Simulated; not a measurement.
# Ti2Sn2, PBE +U: a self-consistent calculation at fixed positions

Program: an electronic-structure code (development build), plane waves with its own PAW datasets. The cell is a known structure type with other elements put in, then strained and with its atoms displaced. It was generated, and needn't be a real material.

## Input

Lengths are in Å, energies in eV and positions fractional. Keys for the starting density, mixing and convergence are left out.

```yaml
crystal:
  lattice:
    - [2.004662, 3.496191, -0.067941]
    - [-1.91501, 3.444431, -0.018847]
    - [-0.07518, -0.076732, 6.144896]
  atoms:
    - { symbol: Ti, position: [0.967289, 0.926867, 0.005997] }
    - { symbol: Ti, position: [0.98336, 0.053982, 0.478728] }
    - { symbol: Sn, position: [0.365246, 0.357267, 0.269596] }
    - { symbol: Sn, position: [0.677336, 0.671023, 0.749911] }
kpoints:
  mp_grid: { grid: [5, 5, 3], shift: [0.0, 0.0, 0.5] }
magnetization:
  spin_polarized: false
scf:
  occupations: { method: fermi_dirac }
  lower_state_search: "off"
hamiltonian:
  pseudopotentials: { kind: paw }
  xc: pbe
  hubbard:
    projectors: all-electron-ortho-atomic
    sites: [{ species: Ti, l: d, u: 7.56, j: 0.63 }]
basis:
  ecutwfc: 420
```

## Result

- Free energy: -17034.6715 eV per cell, -4258.6679 eV per atom (its zero depends on the PAW datasets)
- Energy extrapolated to zero smearing: -17034.6476 eV per cell
- Valence electrons: 52
- k-points at the start of the run: 38
- Spin: not polarised

Electrons near each atom are the smooth valence density's integral over a sphere (radii in Å: Ti 1.40, Sn 1.40). The spheres may overlap, only waves up to 11 Å⁻¹ are summed, and the values aren't ionic charges.

| Atom | Electrons |
|---|---|
| Ti 1 | 11.00 |
| Ti 2 | 11.02 |
| Sn 3 | 12.77 |
| Sn 4 | 12.61 |

Eigenvalues of the Hubbard occupation matrices (for one spin):

- Ti 1 3d: 0.05 0.05 0.09 0.56 0.64
- Ti 2 3d: 0.04 0.05 0.09 0.56 0.63

Long-wave Fourier components of the smooth valence density, as its integral over the cell times exp(-iG·r), in electrons:

| h k l | d, Å | Re | Im |
|---|---|---|---|
| 0 0 1 | 6.142 | -1.41 | -1.69 |
| 1 1 0 | 3.469 | 7.32 | 4.71 |
| 1 0 0 | 3.450 | 5.77 | 3.84 |
| 0 1 0 | 3.374 | 4.66 | 1.75 |
| 0 0 2 | 3.071 | -2.08 | 3.44 |
| 1 1 -1 | 3.053 | -16.0 | 9.87 |
| 1 0 -1 | 3.052 | 14.2 | 0.97 |
| 1 1 1 | 2.989 | 13.5 | 0.69 |
| 0 1 1 | 2.969 | -13.3 | 6.39 |
| 1 0 1 | 2.965 | -12.6 | 1.99 |
| 0 1 -1 | 2.946 | 13.9 | 6.35 |
| 1 0 -2 | 2.333 | 16.9 | 0.63 |
| 1 1 -2 | 2.328 | 15.5 | 0.49 |
| 0 1 2 | 2.281 | 18.6 | 0.08 |

This state isn't known to be the ground state.
